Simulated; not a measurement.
# Ru2, PBE: a self-consistent calculation at fixed positions

Program: an electronic-structure code (development build), plane waves with its own PAW datasets. The system is an isolated atom, molecule or cluster in a periodic box.

## Input

Lengths are in Å, energies in eV and positions fractional. Keys for the starting density, mixing and convergence are left out.

```yaml
crystal:
  lattice:
    - [9.782378, 0.0, 0.0]
    - [0.0, 11.346612, 0.0]
    - [0.0, 0.0, 11.932745]
  atoms:
    - { symbol: Ru, position: [0.173765, 0.718869, 0.309876] }
    - { symbol: Ru, position: [0.286707, 0.500103, 0.123025] }
kpoints:
  mp_grid: { grid: [1, 1, 1], shift: [0.0, 0.0, 0.0] }
magnetization:
  spin_polarized: false
scf:
  occupations: { method: fermi_dirac, width: 0.0312 }
  lower_state_search: "off"
hamiltonian:
  pseudopotentials: { kind: paw }
  xc: pbe
basis:
  ecutwfc: 420
```

## Result

- Free energy: -11741.6172 eV per cell, -5870.8086 eV per atom (its zero depends on the PAW datasets)
- Energy extrapolated to zero smearing: -11741.4764 eV per cell
- Valence electrons: 32
- k-points at the start of the run: 1
- Spin: not polarised

Electrons near each atom are the smooth valence density's integral over a sphere (radii in Å: Ru 1.40). The spheres may overlap, only waves up to 11 Å⁻¹ are summed, and the values aren't ionic charges.

| Atom | Electrons |
|---|---|
| Ru 1 | 14.51 |
| Ru 2 | 14.51 |

Long-wave Fourier components of the smooth valence density, as its integral over the cell times exp(-iG·r), in electrons:

| h k l | d, Å | Re | Im |
|---|---|---|---|
| 0 0 1 | 11.933 | 5.38 | -25.1 |
| 0 1 0 | 11.347 | -18.4 | 15.1 |
| 1 0 0 | 9.782 | 3.52 | -28.2 |
| 0 1 1 | 8.223 | 4.08 | 7.89 |
| 0 1 -1 | 8.223 | -23.0 | -18.3 |
| 1 0 1 | 7.565 | -26.9 | -9.35 |
| 1 0 -1 | 7.565 | 17.2 | -1.50 |
| 1 1 0 | 7.409 | 14.7 | 23.3 |
| 1 -1 0 | 7.409 | -10.8 | 10.2 |
| 1 1 1 | 6.294 | 16.1 | -5.92 |
| 1 1 -1 | 6.294 | -19.4 | 19.0 |
| 1 -1 1 | 6.294 | 13.2 | 21.6 |
| 1 -1 -1 | 6.294 | 1.12 | 0.77 |
| 0 0 2 | 5.966 | -9.92 | -4.45 |

This state isn't known to be the ground state.
